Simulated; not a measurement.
# SbCl6Rb2, HSE06: a self-consistent calculation at fixed positions

Program: an electronic-structure code (development build), plane waves with its own PAW datasets. The cell is strained, with displaced atoms. It was generated, and needn't be a real material.

## Input

Lengths are in Å, energies in eV and positions fractional. Keys for the starting density, mixing and convergence are left out.

```yaml
crystal:
  lattice:
    - [0.029681, 4.988063, 5.093691]
    - [4.994015, -0.095914, 5.219286]
    - [4.884446, 5.004089, 0.013655]
  atoms:
    - { symbol: Sb, position: [0.997435, 0.999756, 0.996443] }
    - { symbol: Cl, position: [0.761899, 0.237068, 0.229916] }
    - { symbol: Cl, position: [0.244151, 0.746307, 0.239731] }
    - { symbol: Cl, position: [0.250994, 0.756996, 0.74527] }
    - { symbol: Cl, position: [0.759884, 0.25288, 0.760439] }
    - { symbol: Cl, position: [0.240724, 0.245463, 0.753839] }
    - { symbol: Cl, position: [0.759299, 0.761659, 0.240166] }
    - { symbol: Rb, position: [0.248643, 0.245897, 0.253598] }
    - { symbol: Rb, position: [0.744988, 0.764682, 0.745514] }
kpoints:
  mp_grid: { grid: [2, 2, 2], shift: [0, 0, 0] }
magnetization:
  spin_polarized: false
scf:
  occupations: { method: fermi_dirac }
hamiltonian:
  pseudopotentials: { kind: paw }
  xc: hse06
basis:
  ecutwfc: 420
```

## Result

The hybrid ran on the mesh above. Its free energy and density were then corrected to a 3×3×3 mesh, by adding the change that a PBE run showed between the two meshes.

- Free energy: -19521.0230 eV per cell, -2169.0026 eV per atom (its zero depends on the PAW datasets)
- Valence electrons: 75
- k-points at the start of the run: 8
- Spin: not polarised

Electrons near each atom are the smooth valence density's integral over a sphere (radii in Å: Sb 1.40, Cl 1.28, Rb 1.40). The spheres may overlap, only waves up to 11 Å⁻¹ are summed, and the values aren't ionic charges.

| Atom | Electrons |
|---|---|
| Sb 1 | 13.18 |
| Cl 2 | 6.30 |
| Cl 3 | 6.24 |
| Cl 4 | 6.25 |
| Cl 5 | 6.27 |
| Cl 6 | 6.24 |
| Cl 7 | 6.25 |
| Rb 8 | 7.44 |
| Rb 9 | 7.44 |

Long-wave Fourier components of the smooth valence density, as its integral over the cell times exp(-iG·r), in electrons:

| h k l | d, Å | Re | Im |
|---|---|---|---|
| 0 1 0 | 5.943 | 14.5 | 0.02 |
| 1 1 1 | 5.795 | 15.4 | 0.51 |
| 0 0 1 | 5.771 | 13.9 | 0.36 |
| 1 0 0 | 5.752 | 13.9 | 0.09 |
| 1 1 0 | 5.147 | 9.99 | 0.28 |
| 1 0 1 | 5.043 | 9.97 | 0.93 |
| 0 1 1 | 4.923 | 9.94 | -0.39 |
| 0 1 -1 | 3.642 | 11.3 | -0.76 |
| 1 2 1 | 3.607 | 11.3 | -0.52 |
| 2 1 1 | 3.564 | 11.4 | 1.01 |
| 1 -1 0 | 3.550 | 11.2 | 1.51 |
| 1 0 -1 | 3.510 | 11.2 | 1.17 |
| 1 1 2 | 3.495 | 11.4 | -0.37 |
| 1 2 0 | 3.133 | 6.91 | 0.28 |

This state isn't known to be the ground state.
